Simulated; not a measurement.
# B2N3Sm3PdRh, PBE: a self-consistent calculation at fixed positions

Program: an electronic-structure code (development build), plane waves with its own PAW datasets. The cell is a crystal's, with a point defect. It was generated, and needn't be a real material.

## Input

Lengths are in Å, energies in eV and positions fractional. Keys for the starting density, mixing and convergence are left out.

```yaml
crystal:
  lattice:
    - [-0.013568, 3.682198, -0.046103]
    - [3.63722, -0.013568, 0.012717]
    - [1.775819, 1.964854, -10.420998]
  atoms:
    - { symbol: B, position: [0.188949, 0.203928, 0.604638] }
    - { symbol: B, position: [0.807316, 0.79996, 0.394654] }
    - { symbol: "N", position: [0.115446, 0.107361, 0.769818] }
    - { symbol: "N", position: [0.886281, 0.883202, 0.23338] }
    - { symbol: Sm, position: [0.367535, 0.368753, 0.253955] }
    - { symbol: Sm, position: [0.622125, 0.61686, 0.74612] }
    - { symbol: "N", position: [0.497689, 0.498104, 0.998484] }
    - { symbol: Sm, position: [0.999175, 5.0e-05, 0.999513] }
    - { symbol: Pd, position: [0.257613, 0.751514, 0.499591] }
    - { symbol: Rh, position: [0.752818, 0.258655, 0.496541] }
kpoints:
  mp_grid: { grid: [5, 5, 2], shift: [0.0, 0.0, 0.5] }
magnetization:
  spin_polarized: false
scf:
  occupations: { method: fermi_dirac, width: 0.033 }
  lower_state_search: "off"
hamiltonian:
  pseudopotentials: { kind: paw }
  xc: pbe
total_charge: 1
basis:
  ecutwfc: 420
```

## Result

- Free energy: -39583.7387 eV per cell, -3958.3739 eV per atom (its zero depends on the PAW datasets)
- Energy extrapolated to zero smearing: -39583.5922 eV per cell
- Valence electrons: 103
- k-points at the start of the run: 25
- Spin: not polarised

Electrons near each atom are the smooth valence density's integral over a sphere (radii in Å: B 1.15, N 1.02, Sm 1.40, Pd 1.40, Rh 1.40). The spheres may overlap, only waves up to 11 Å⁻¹ are summed, and the values aren't ionic charges.

| Atom | Electrons |
|---|---|
| B 1 | 3.15 |
| B 2 | 3.26 |
| N 3 | 4.76 |
| N 4 | 4.78 |
| Sm 5 | 13.62 |
| Sm 6 | 13.61 |
| N 7 | 4.61 |
| Sm 8 | 13.61 |
| Pd 9 | 17.95 |
| Rh 10 | 16.83 |

Long-wave Fourier components of the smooth valence density, as its integral over the cell times exp(-iG·r), in electrons:

| h k l | d, Å | Re | Im |
|---|---|---|---|
| 0 0 1 | 10.402 | -17.7 | -0.33 |
| 0 0 2 | 5.201 | 14.2 | 1.07 |
| 1 0 1 | 3.641 | -0.61 | 0.35 |
| 1 0 0 | 3.610 | -1.24 | -1.39 |
| 0 1 0 | 3.587 | -1.81 | 0.40 |
| 0 1 1 | 3.579 | -0.49 | -1.51 |
| 0 0 3 | 3.467 | -11.0 | -0.59 |
| 1 0 2 | 3.286 | 11.9 | -0.41 |
| 0 1 -1 | 3.230 | 13.2 | -0.50 |
| 1 0 -1 | 3.218 | 12.6 | 1.31 |
| 0 1 2 | 3.212 | 12.4 | 1.45 |
| 1 0 3 | 2.792 | 13.0 | 1.46 |
| 0 1 -2 | 2.748 | 11.1 | 1.07 |
| 0 1 3 | 2.729 | 11.4 | -0.51 |

This state isn't known to be the ground state.
